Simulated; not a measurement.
# P6Ge6, a composed functional: a self-consistent calculation at fixed positions

Program: an electronic-structure code (development build), plane waves with its own PAW datasets. The cell is a slab in vacuum. It was generated, and needn't be a real material.

## Input

Lengths are in Å, energies in eV and positions fractional. Keys for the starting density, mixing and convergence are left out.

```yaml
crystal:
  lattice:
    - [3.780881, 0.0, 0.0]
    - [-1.791479, -3.110805, 0.0]
    - [0.0, 0.0, 34.21541332]
  atoms:
    - { symbol: P, position: [0.471168, 0.627162, 0.24842605] }
    - { symbol: P, position: [0.017276, 0.921334, 0.3379651] }
    - { symbol: P, position: [0.606163, 0.192968, 0.43180161] }
    - { symbol: P, position: [0.180216, 0.485512, 0.52117569] }
    - { symbol: P, position: [0.721458, 0.801964, 0.61300109] }
    - { symbol: P, position: [0.257021, 0.060261, 0.70082224] }
    - { symbol: Ge, position: [0.65732, 0.253193, 0.30184876] }
    - { symbol: Ge, position: [0.202048, 0.496447, 0.39166307] }
    - { symbol: Ge, position: [0.76013, 0.771815, 0.48211129] }
    - { symbol: Ge, position: [0.331062, 0.059394, 0.57255502] }
    - { symbol: Ge, position: [0.884648, 0.359423, 0.66318704] }
    - { symbol: Ge, position: [0.445824, 0.632626, 0.75157395] }
kpoints:
  mp_grid: { grid: [6, 6, 1], shift: [0.0, 0.0, 0.0] }
magnetization:
  spin_polarized: false
scf:
  occupations: { method: gaussian, width: 0.2103 }
  lower_state_search: "off"
hamiltonian:
  pseudopotentials: { kind: paw }
  xc: { exchange: r2scan, correlation: pbesol }
efield:
  axis: 3
  dipole_correction: true
  amplitude: 0.015
basis:
  ecutwfc: 500
```

## Result

- Free energy: -30415.4000 eV per cell, -2534.6167 eV per atom (its zero depends on the PAW datasets)
- Energy extrapolated to zero smearing: -30415.3596 eV per cell
- Valence electrons: 114
- k-points at the start of the run: 20
- Spin: not polarised

Electrons near each atom are the smooth valence density's integral over a sphere (radii in Å: P 1.39, Ge 1.40). The spheres may overlap, only waves up to 11 Å⁻¹ are summed, and the values aren't ionic charges.

| Atom | Electrons |
|---|---|
| P 1 | 3.99 |
| P 2 | 4.62 |
| P 3 | 4.63 |
| P 4 | 4.63 |
| P 5 | 4.63 |
| P 6 | 4.66 |
| Ge 7 | 12.94 |
| Ge 8 | 12.88 |
| Ge 9 | 12.97 |
| Ge 10 | 12.90 |
| Ge 11 | 12.97 |
| Ge 12 | 12.55 |

Long-wave Fourier components of the smooth valence density, as its integral over the cell times exp(-iG·r), in electrons:

| h k l | d, Å | Re | Im |
|---|---|---|---|
| 0 0 1 | 34.215 | -66.0 | 5.82 |
| 0 0 2 | 17.108 | -8.74 | 1.06 |
| 0 0 3 | 11.405 | 20.0 | -5.60 |
| 0 0 4 | 8.554 | 7.77 | -2.47 |
| 0 0 5 | 6.843 | -10.0 | 5.29 |
| 0 0 6 | 5.703 | -5.52 | 4.85 |
| 0 0 7 | 4.888 | 4.39 | -5.77 |
| 0 0 8 | 4.277 | 3.11 | -8.17 |
| 0 0 9 | 3.802 | -0.76 | 5.87 |
| 0 0 10 | 3.421 | 4.58 | 24.3 |
| 1 0 0 | 3.276 | -9.91 | 2.15 |
| 1 0 1 | 3.261 | 4.50 | -2.15 |
| 1 0 -1 | 3.261 | -6.42 | 0.33 |
| 1 0 2 | 3.218 | 10.1 | -4.97 |

This state isn't known to be the ground state.
